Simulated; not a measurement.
# Tb2N4P2, PBE +U: a self-consistent calculation at fixed positions

Program: an electronic-structure code (development build), plane waves with its own PAW datasets. The cell is a known structure type with other elements put in, at an estimated volume. It was generated, and needn't be a real material.

## Input

Lengths are in Å, energies in eV and positions fractional. Keys for the starting density, mixing and convergence are left out.

```yaml
crystal:
  lattice:
    - [-2.61516175, 2.61516175, 3.66914687]
    - [2.61516175, -2.61516175, 3.66914687]
    - [2.61516175, 2.61516175, -3.66914687]
  atoms:
    - { symbol: Tb, position: [0.5, 0.5, 0.0], spin: 6.0 }
    - { symbol: Tb, position: [0.25, 0.75, 0.5], spin: 6.0 }
    - { symbol: "N", position: [0.375, 0.2489, 0.3739], spin: 0.0 }
    - { symbol: "N", position: [0.7511, 0.125, 0.1261], spin: 0.0 }
    - { symbol: "N", position: [0.875, 0.0011, 0.6261], spin: 0.0 }
    - { symbol: "N", position: [0.9989, 0.625, 0.8739], spin: 0.0 }
    - { symbol: P, position: [0.0, 0.0, 0.0], spin: 0.0 }
    - { symbol: P, position: [0.75, 0.25, 0.5], spin: 0.0 }
kpoints:
  mp_grid: { grid: [4, 4, 5], shift: [0.0, 0.0, 0.0] }
magnetization:
  spin_polarized: true
scf:
  occupations: { method: fermi_dirac }
hamiltonian:
  pseudopotentials: { kind: paw }
  xc: pbe
  hubbard:
    projectors: all-electron-ortho-atomic
    sites: [{ species: Tb, l: f, u_eff: 4.37 }]
    double_counting: amf
basis:
  ecutwfc: 420
```

## Result

- Free energy: -22943.0347 eV per cell, -2867.8793 eV per atom (its zero depends on the PAW datasets)
- Energy extrapolated to zero smearing: -22942.9687 eV per cell
- Valence electrons: 68
- k-points at the start of the run: 42 (the crystal's symmetry wasn't imposed)
- Spin: collinear
- Total spin moment of the cell: about 2.2 μB

Electrons near each atom are the smooth valence density's integral over a sphere (radii in Å: Tb 1.40, N 1.02, P 1.39). The spheres may overlap, only waves up to 11 Å⁻¹ are summed, and the values aren't ionic charges. The spin moments are the program's own, from other spheres that don't overlap.

| Atom | Electrons | Spin moment, μB |
|---|---|---|
| Tb 1 | 17.12 | 0.97 |
| Tb 2 | 17.12 | 0.97 |
| N 3 | 5.16 | 0.00 |
| N 4 | 5.16 | 0.00 |
| N 5 | 5.16 | 0.00 |
| N 6 | 5.16 | 0.00 |
| P 7 | 6.80 | 0.01 |
| P 8 | 6.80 | 0.01 |

Long-wave Fourier components of the smooth valence density, as its integral over the cell times exp(-iG·r), in electrons:

| h k l | d, Å | Re | Im |
|---|---|---|---|
| 0 1 0 | 4.259 | -7.53 | 7.52 |
| 0 1 -1 | 4.259 | -7.52 | -7.52 |
| 1 0 0 | 4.259 | -7.53 | -7.52 |
| 1 0 -1 | 4.259 | -7.52 | 7.54 |
| 1 -1 1 | 2.615 | 17.1 | 0.00 |
| 1 -1 -1 | 2.615 | 17.1 | 0.00 |
| 0 2 -1 | 2.605 | 23.2 | -8.58 |
| 1 1 0 | 2.605 | 23.2 | 8.59 |
| 1 1 -2 | 2.605 | 23.2 | 8.59 |
| 2 0 -1 | 2.605 | 23.2 | -8.59 |
| 2 -1 0 | 2.229 | -14.3 | 7.28 |
| 2 -1 -1 | 2.229 | -7.28 | -14.3 |
| 0 1 1 | 2.229 | -14.3 | -7.26 |
| 0 1 -2 | 2.229 | -7.26 | 14.3 |

This state isn't known to be the ground state. An open f shell has many self-consistent states, and a run often ends in a higher one.
